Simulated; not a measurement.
# AuZn, a composed functional: a self-consistent calculation at fixed positions

Program: an electronic-structure code (development build), plane waves with its own PAW datasets. The cell matches entry 1510323 of the Crystallography Open Database, at 1.045 times its volume per atom.

## Input

Lengths are in Å, energies in eV and positions fractional. Keys for the starting density, mixing and convergence are left out.

```yaml
crystal:
  lattice:
    - [3.1861166, 0.0, 0.0]
    - [0.0, 3.1861166, 0.0]
    - [0.0, 0.0, 3.1861166]
  atoms:
    - { symbol: Au, position: [0.0, 0.0, 0.0] }
    - { symbol: Zn, position: [0.5, 0.5, 0.5] }
kpoints:
  mp_grid: { grid: [6, 6, 6], shift: [0.0, 0.0, 0.0] }
magnetization:
  spin_polarized: false
scf:
  occupations: { method: tetrahedron }
  lower_state_search: "off"
hamiltonian:
  pseudopotentials: { kind: paw }
  xc: { exchange: b88, correlation: lyp }
basis:
  ecutwfc: 420
```

## Result

- Free energy: -16504.7556 eV per cell, -8252.3778 eV per atom (its zero depends on the PAW datasets)
- Valence electrons: 31
- k-points at the start of the run: 20
- Spin: not polarised

Electrons near each atom are the smooth valence density's integral over a sphere (radii in Å: Au 1.40, Zn 1.40). The spheres may overlap, only waves up to 11 Å⁻¹ are summed, and the values aren't ionic charges.

| Atom | Electrons |
|---|---|
| Au 1 | 17.91 |
| Zn 2 | 11.31 |

Long-wave Fourier components of the smooth valence density, as its integral over the cell times exp(-iG·r), in electrons:

| h k l | d, Å | Re | Im |
|---|---|---|---|
| 0 0 1 | 3.186 | 3.63 | 0.00 |
| 0 1 0 | 3.186 | 3.63 | 0.00 |
| 1 0 0 | 3.186 | 3.63 | 0.00 |
| 0 1 1 | 2.253 | 15.5 | 0.00 |
| 0 1 -1 | 2.253 | 15.5 | 0.00 |
| 1 0 1 | 2.253 | 15.5 | 0.00 |
| 1 0 -1 | 2.253 | 15.5 | 0.00 |
| 1 1 0 | 2.253 | 15.5 | 0.00 |
| 1 -1 0 | 2.253 | 15.5 | 0.00 |
| 1 1 1 | 1.839 | 0.09 | 0.00 |
| 1 1 -1 | 1.839 | 0.09 | 0.00 |
| 1 -1 1 | 1.839 | 0.09 | 0.00 |
| 1 -1 -1 | 1.839 | 0.09 | 0.00 |
| 0 0 2 | 1.593 | 9.61 | 0.00 |

This state isn't known to be the ground state.
